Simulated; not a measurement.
# F12Mn2Pt2, PBE +U: a self-consistent calculation at fixed positions

Program: an electronic-structure code (development build), plane waves with its own PAW datasets. The cell is a known structure type with other elements put in, at an estimated volume. It was generated, and needn't be a real material.

## Input

Lengths are in Å, energies in eV and positions fractional. Keys for the starting density, mixing and convergence are left out.

```yaml
crystal:
  lattice:
    - [9.95877, 0.0, 0.0]
    - [-2.4896925, 4.31227518, 0.0]
    - [-2.4896925, 1.43742506, 4.74231479]
  symmetry: { detect: false, time_reversal: true }
  atoms:
    - { symbol: F, position: [0.124, 0.085, 0.787] }
    - { symbol: F, position: [0.624, 0.085, 0.787] }
    - { symbol: F, position: [0.4575, 0.376, 0.787] }
    - { symbol: F, position: [0.9575, 0.376, 0.787] }
    - { symbol: F, position: [0.312, 0.752, 0.787] }
    - { symbol: F, position: [0.812, 0.752, 0.787] }
    - { symbol: F, position: [0.376, 0.915, 0.213] }
    - { symbol: F, position: [0.876, 0.915, 0.213] }
    - { symbol: F, position: [0.0425, 0.624, 0.213] }
    - { symbol: F, position: [0.5425, 0.624, 0.213] }
    - { symbol: F, position: [0.188, 0.248, 0.213] }
    - { symbol: F, position: [0.688, 0.248, 0.213] }
    - { symbol: Mn, position: [0.25, 0.5, 0.5], spin: 4.5 }
    - { symbol: Mn, position: [0.75, 0.5, 0.5], spin: 4.5 }
    - { symbol: Pt, position: [0.0, 0.0, 0.0] }
    - { symbol: Pt, position: [0.5, 0.0, 0.0] }
kpoints:
  mp_grid: { grid: [2, 4, 4], shift: [0.0, 0.0, 0.0] }
magnetization:
  spin_polarized: true
scf:
  occupations: { method: fermi_dirac }
  lower_state_search: standard
hamiltonian:
  pseudopotentials: { kind: paw }
  xc: pbe
  hubbard:
    projectors: all-electron-ortho-atomic
    sites:
      - { species: Mn, l: d, u_eff: 5.66 }
      - { species: F, l: p, u_eff: 0.0 }
    v: [{ species: [Mn, F], l: [d, p], v: 0.51, r_cut: 2.581 }]
basis:
  ecutwfc: 420
```

## Result

- Free energy: -42535.5524 eV per cell, -2658.4720 eV per atom (its zero depends on the PAW datasets)
- Energy extrapolated to zero smearing: -42535.5524 eV per cell
- Valence electrons: 150
- k-points at the start of the run: 20
- Spin: collinear
- Total spin moment of the cell: about 0.0 μB

Electrons near each atom are the smooth valence density's integral over a sphere (radii in Å: F 0.96, Mn 1.40, Pt 1.40). The spheres may overlap, only waves up to 11 Å⁻¹ are summed, and the values aren't ionic charges. The spin moments are the program's own, from other spheres that don't overlap.

| Atom | Electrons | Spin moment, μB |
|---|---|---|
| F 1 | 6.79 | 0.01 |
| F 2 | 6.79 | -0.01 |
| F 3 | 6.79 | 0.01 |
| F 4 | 6.79 | -0.01 |
| F 5 | 6.79 | 0.01 |
| F 6 | 6.79 | -0.01 |
| F 7 | 6.79 | 0.01 |
| F 8 | 6.79 | -0.01 |
| F 9 | 6.79 | 0.01 |
| F 10 | 6.79 | -0.01 |
| F 11 | 6.79 | 0.01 |
| F 12 | 6.79 | -0.01 |
| Mn 13 | 13.87 | 4.29 |
| Mn 14 | 13.87 | -4.29 |
| Pt 15 | 18.49 | 0.00 |
| Pt 16 | 18.49 | 0.00 |

Long-wave Fourier components of the smooth valence density, as its integral over the cell times exp(-iG·r), in electrons:

| h k l | d, Å | Re | Im |
|---|---|---|---|
| 0 0 1 | 4.742 | 21.1 | 0.00 |
| 0 1 0 | 4.127 | 6.67 | 0.00 |
| 2 0 0 | 4.127 | 6.67 | 0.00 |
| 2 -1 -1 | 4.127 | 6.67 | 0.00 |
| 0 1 1 | 3.688 | 53.0 | 0.00 |
| 2 0 -1 | 3.688 | 53.0 | 0.00 |
| 2 -1 0 | 3.688 | 53.0 | 0.00 |
| 0 1 -1 | 2.744 | 35.4 | 0.00 |
| 2 0 1 | 2.744 | 35.4 | 0.00 |
| 2 -1 -2 | 2.744 | 35.4 | 0.00 |
| 2 1 0 | 2.490 | 7.59 | 0.00 |
| 2 -2 -1 | 2.490 | 7.59 | 0.00 |
| 4 -1 -1 | 2.490 | 7.59 | 0.00 |
| 0 1 2 | 2.375 | -2.18 | 0.00 |

This state isn't known to be the ground state.
